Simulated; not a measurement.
# Ca4Cd2Sb4, r2SCAN: a self-consistent calculation at fixed positions

Program: an electronic-structure code (development build), plane waves with its own PAW datasets. The cell is a known structure type with other elements put in, at an estimated volume. It was generated, and needn't be a real material.

## Input

Lengths are in Å, energies in eV and positions fractional. Keys for the starting density, mixing and convergence are left out.

```yaml
crystal:
  lattice:
    - [4.52818, 0.0, 0.0]
    - [2.26409, -8.658284, 0.0]
    - [0.0, 0.0, -7.492379]
  atoms:
    - { symbol: Ca, position: [0.30024, 0.39952, 0.4339] }
    - { symbol: Ca, position: [0.69976, 0.60048, 0.9339] }
    - { symbol: Ca, position: [0.46813, 0.06374, 0.77097] }
    - { symbol: Ca, position: [0.53187, 0.93626, 0.27097] }
    - { symbol: Cd, position: [0.09918, 0.80164, 0.60716] }
    - { symbol: Cd, position: [0.90082, 0.19836, 0.10716] }
    - { symbol: Sb, position: [0.06407, 0.87186, 0.98353] }
    - { symbol: Sb, position: [0.93593, 0.12814, 0.48353] }
    - { symbol: Sb, position: [0.32003, 0.35994, 0.99999] }
    - { symbol: Sb, position: [0.67997, 0.64006, 0.49999] }
kpoints:
  mp_grid: { grid: [4, 2, 3], shift: [0.5, 0.5, 0.5] }
magnetization:
  spin_polarized: false
scf:
  occupations: { method: fermi_dirac }
  lower_state_search: "off"
hamiltonian:
  pseudopotentials: { kind: paw }
  xc: r2scan
basis:
  ecutwfc: 500
```

## Result

- Free energy: -49829.2026 eV per cell, -4982.9203 eV per atom (its zero depends on the PAW datasets)
- Energy extrapolated to zero smearing: -49829.2025 eV per cell
- Valence electrons: 140
- k-points at the start of the run: 8
- Spin: not polarised

Electrons near each atom are the smooth valence density's integral over a sphere (radii in Å: Ca 1.40, Cd 1.40, Sb 1.40). The spheres may overlap, only waves up to 11 Å⁻¹ are summed, and the values aren't ionic charges.

| Atom | Electrons |
|---|---|
| Ca 1 | 8.36 |
| Ca 2 | 8.36 |
| Ca 3 | 8.42 |
| Ca 4 | 8.42 |
| Cd 5 | 18.81 |
| Cd 6 | 18.81 |
| Sb 7 | 13.27 |
| Sb 8 | 13.27 |
| Sb 9 | 13.29 |
| Sb 10 | 13.29 |

Long-wave Fourier components of the smooth valence density, as the integral over the cell of the density times exp(-iG·r), in electrons:

| h k l | d, Å | Re | Im |
|---|---|---|---|
| 0 1 0 | 8.658 | 15.7 | 0.00 |
| 0 1 1 | 5.666 | -20.3 | -19.6 |
| 0 1 -1 | 5.666 | 20.3 | -19.6 |
| 1 0 0 | 4.381 | 19.3 | 0.00 |
| 1 1 0 | 4.381 | 19.3 | 0.00 |
| 0 2 0 | 4.329 | -16.9 | 0.00 |
| 1 0 1 | 3.782 | 9.52 | -2.47 |
| 1 0 -1 | 3.782 | -9.52 | -2.47 |
| 1 1 1 | 3.782 | -9.52 | 2.46 |
| 1 1 -1 | 3.782 | 9.52 | 2.46 |
| 0 2 1 | 3.748 | 0.68 | 14.7 |
| 0 2 -1 | 3.748 | -0.68 | 14.7 |
| 0 0 2 | 3.746 | 44.7 | -12.3 |
| 1 2 0 | 3.563 | 18.0 | 0.00 |

This state isn't known to be the ground state.
